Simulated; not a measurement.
# Ag4Cd4, r2SCAN: a self-consistent calculation at fixed positions

Program: an electronic-structure code (development build), plane waves with its own PAW datasets. The cell is strained, with displaced atoms. It was generated, and needn't be a real material.

## Input

Lengths are in Å, energies in eV and positions fractional. Keys for the starting density, mixing and convergence are left out.

```yaml
crystal:
  lattice:
    - [3.316195, 0.007793, -3.328234]
    - [0.039942, 6.743724, 0.024357]
    - [3.297444, 0.032149, 3.309483]
  atoms:
    - { symbol: Ag, position: [0.970512, 0.997843, 0.008771] }
    - { symbol: Ag, position: [0.997084, 0.492327, 0.003056] }
    - { symbol: Ag, position: [0.529409, 0.00501, 0.475127] }
    - { symbol: Ag, position: [0.517798, 0.511975, 0.49232] }
    - { symbol: Cd, position: [0.020741, 0.275429, 0.500885] }
    - { symbol: Cd, position: [0.002089, 0.741097, 0.498578] }
    - { symbol: Cd, position: [0.514166, 0.238644, 0.008853] }
    - { symbol: Cd, position: [0.529244, 0.744006, 0.996766] }
kpoints:
  mp_grid: { grid: [4, 3, 4], shift: [0.0, 0.0, 0.0] }
magnetization:
  spin_polarized: false
scf:
  occupations: { method: fermi_dirac }
  lower_state_search: "off"
hamiltonian:
  pseudopotentials: { kind: paw }
  xc: r2scan
basis:
  ecutwfc: 500
```

## Result

- Free energy: -63488.6825 eV per cell, -7936.0853 eV per atom (its zero depends on the PAW datasets)
- Energy extrapolated to zero smearing: -63488.6475 eV per cell
- Valence electrons: 156
- k-points at the start of the run: 26
- Spin: not polarised

Electrons near each atom are the smooth valence density's integral over a sphere (radii in Å: Ag 1.40, Cd 1.40). The spheres may overlap, only waves up to 11 Å⁻¹ are summed, and the values aren't ionic charges.

| Atom | Electrons |
|---|---|
| Ag 1 | 18.12 |
| Ag 2 | 18.15 |
| Ag 3 | 18.11 |
| Ag 4 | 18.15 |
| Cd 5 | 18.80 |
| Cd 6 | 18.81 |
| Cd 7 | 18.82 |
| Cd 8 | 18.82 |

Long-wave Fourier components of the smooth valence density, as its integral over the cell times exp(-iG·r), in electrons:

| h k l | d, Å | Re | Im |
|---|---|---|---|
| 0 1 0 | 6.743 | -3.25 | 0.39 |
| 1 0 0 | 4.698 | 0.29 | 10.1 |
| 0 0 1 | 4.671 | 0.16 | -5.06 |
| 0 1 1 | 3.865 | 3.00 | -3.48 |
| 1 1 0 | 3.861 | -7.26 | 3.15 |
| 1 -1 0 | 3.849 | -0.65 | 4.51 |
| 0 1 -1 | 3.816 | 4.93 | 0.91 |
| 0 2 0 | 3.372 | -2.45 | -1.44 |
| 1 0 -1 | 3.319 | -4.16 | 2.54 |
| 1 0 1 | 3.307 | -2.90 | 6.92 |
| 1 -1 -1 | 2.986 | 2.45 | -0.15 |
| 1 1 1 | 2.983 | 3.89 | 1.71 |
| 1 1 -1 | 2.969 | 0.61 | 0.08 |
| 1 -1 1 | 2.955 | 0.86 | 1.99 |

This state isn't known to be the ground state.
